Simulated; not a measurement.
# PbTiO3, a composed functional: a self-consistent calculation at fixed positions

Program: an electronic-structure code (development build), plane waves with its own PAW datasets. The cell matches entry 2107521 of the Crystallography Open Database, at 1.029 times its volume per atom.

## Input

Lengths are in Å, energies in eV and positions fractional. Keys for the starting density, mixing and convergence are left out.

```yaml
crystal:
  lattice:
    - [3.93673, 0.0, 0.0]
    - [0.0, 3.93673, 0.0]
    - [0.0, 0.0, 4.189843]
  atoms:
    - { symbol: Pb, position: [0.0, 0.0, 0.0] }
    - { symbol: Ti, position: [0.5, 0.5, 0.5382], spin: 1.0 }
    - { symbol: O, position: [0.5, 0.5, 0.113] }
    - { symbol: O, position: [0.5, 0.0, 0.615] }
    - { symbol: O, position: [0.0, 0.5, 0.615] }
kpoints:
  mp_grid: { grid: [3, 3, 3], shift: [0, 0, 0] }
magnetization:
  spin_polarized: true
scf:
  occupations: { method: gaussian, width: 0.0121 }
hamiltonian:
  pseudopotentials: { kind: paw }
  xc: { preset: r2scan0, exx: 0.295 }
basis:
  ecutwfc: 500
```

## Result

The hybrid ran on the mesh above. Its free energy and density were then corrected to a 5×5×4 mesh, by adding the change that an r2SCAN run showed between the two meshes.

- Free energy: -16129.5745 eV per cell, -3225.9149 eV per atom (its zero depends on the PAW datasets)
- Valence electrons: 44
- k-points at the start of the run: 6
- Spin: collinear, with every site's spin moment under 0.01 μB

Electrons near each atom are the smooth valence density's integral over a sphere (radii in Å: Pb 1.40, Ti 1.40, O 0.95). The spheres may overlap, only waves up to 11 Å⁻¹ are summed, and the values aren't ionic charges.

| Atom | Electrons |
|---|---|
| Pb 1 | 11.76 |
| Ti 2 | 11.76 |
| O 3 | 5.75 |
| O 4 | 5.77 |
| O 5 | 5.77 |

Long-wave Fourier components of the smooth valence density, as its integral over the cell times exp(-iG·r), in electrons:

| h k l | d, Å | Re | Im |
|---|---|---|---|
| 0 0 1 | 4.190 | -2.73 | 5.54 |
| 0 1 0 | 3.937 | -4.28 | 0.00 |
| 1 0 0 | 3.937 | -4.28 | 0.00 |
| 0 1 1 | 2.869 | 10.4 | 1.25 |
| 0 1 -1 | 2.869 | 10.4 | -1.25 |
| 1 0 1 | 2.869 | 10.4 | 1.25 |
| 1 0 -1 | 2.869 | 10.4 | -1.25 |
| 1 1 0 | 2.784 | 9.17 | 0.00 |
| 1 -1 0 | 2.784 | 9.17 | 0.00 |
| 1 1 1 | 2.319 | 8.32 | -5.99 |
| 1 1 -1 | 2.319 | 8.32 | 5.99 |
| 1 -1 1 | 2.319 | 8.32 | -5.99 |
| 1 -1 -1 | 2.319 | 8.32 | 5.99 |
| 0 0 2 | 2.095 | 10.4 | -12.0 |

This state isn't known to be the ground state. A hybrid can settle in a wrong state on a partly filled d or f shell, so these values are doubtful.
